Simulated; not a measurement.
# Th2S2O2, a composed functional: a self-consistent calculation at fixed positions

Program: an electronic-structure code (development build), plane waves with its own PAW datasets. The cell is strained, with displaced atoms. It was generated, and needn't be a real material.

## Input

Lengths are in Å, energies in eV and positions fractional. Keys for the starting density, mixing and convergence are left out.

```yaml
crystal:
  lattice:
    - [4.041471, -0.05872, 0.012934]
    - [-0.05872, 4.030249, -0.07872]
    - [0.022048, -0.134186, 6.840652]
  atoms:
    - { symbol: Th, position: [0.273641, 0.262866, 0.205851] }
    - { symbol: Th, position: [0.749839, 0.745168, 0.800461] }
    - { symbol: S, position: [0.257979, 0.201409, 0.612588] }
    - { symbol: S, position: [0.769638, 0.773273, 0.343513] }
    - { symbol: O, position: [0.724944, 0.246014, 0.005153] }
    - { symbol: O, position: [0.218674, 0.721771, 0.996833] }
kpoints:
  mp_grid: { grid: [3, 3, 2], shift: [0, 0, 0] }
magnetization:
  spin_polarized: false
scf:
  occupations: { method: methfessel_paxton, width: 0.2447 }
hamiltonian:
  pseudopotentials: { kind: paw }
  xc:
    exchange: pbe
    correlation: pbe
    exx: { coeff: 0.121, omega: 0.267 }
basis:
  ecutwfc: 420
```

## Result

The hybrid ran on the mesh above. Its free energy and density were then corrected to a 5×5×3 mesh, by adding the change that a PBE run showed between the two meshes.

- Free energy: -29421.7637 eV per cell, -4903.6273 eV per atom (its zero depends on the PAW datasets)
- Valence electrons: 48
- k-points at the start of the run: 10
- Spin: not polarised

Electrons near each atom are the smooth valence density's integral over a sphere (radii in Å: Th 1.40, S 1.32, O 0.95). The spheres may overlap, only waves up to 11 Å⁻¹ are summed, and the values aren't ionic charges.

| Atom | Electrons |
|---|---|
| Th 1 | 8.49 |
| Th 2 | 8.42 |
| S 3 | 5.40 |
| S 4 | 5.42 |
| O 5 | 5.74 |
| O 6 | 5.73 |

Long-wave Fourier components of the smooth valence density, as its integral over the cell times exp(-iG·r), in electrons:

| h k l | d, Å | Re | Im |
|---|---|---|---|
| 0 0 1 | 6.837 | 10.0 | -1.16 |
| 1 0 0 | 4.040 | -0.43 | 0.05 |
| 0 1 0 | 4.027 | 0.29 | 0.06 |
| 0 1 -1 | 3.530 | 2.98 | 0.24 |
| 1 0 1 | 3.487 | -4.30 | 1.21 |
| 1 0 -1 | 3.470 | 4.04 | 0.64 |
| 0 0 2 | 3.418 | 1.03 | -0.03 |
| 0 1 1 | 3.412 | -6.57 | 1.15 |
| 1 -1 0 | 2.894 | 3.16 | -1.85 |
| 1 1 0 | 2.812 | -2.87 | 3.08 |
| 1 -1 1 | 2.696 | -9.01 | -0.68 |
| 0 1 -2 | 2.658 | 7.22 | -0.74 |
| 1 -1 -1 | 2.635 | -9.56 | 0.28 |
| 1 1 -1 | 2.622 | 7.39 | 2.24 |

This state isn't known to be the ground state.
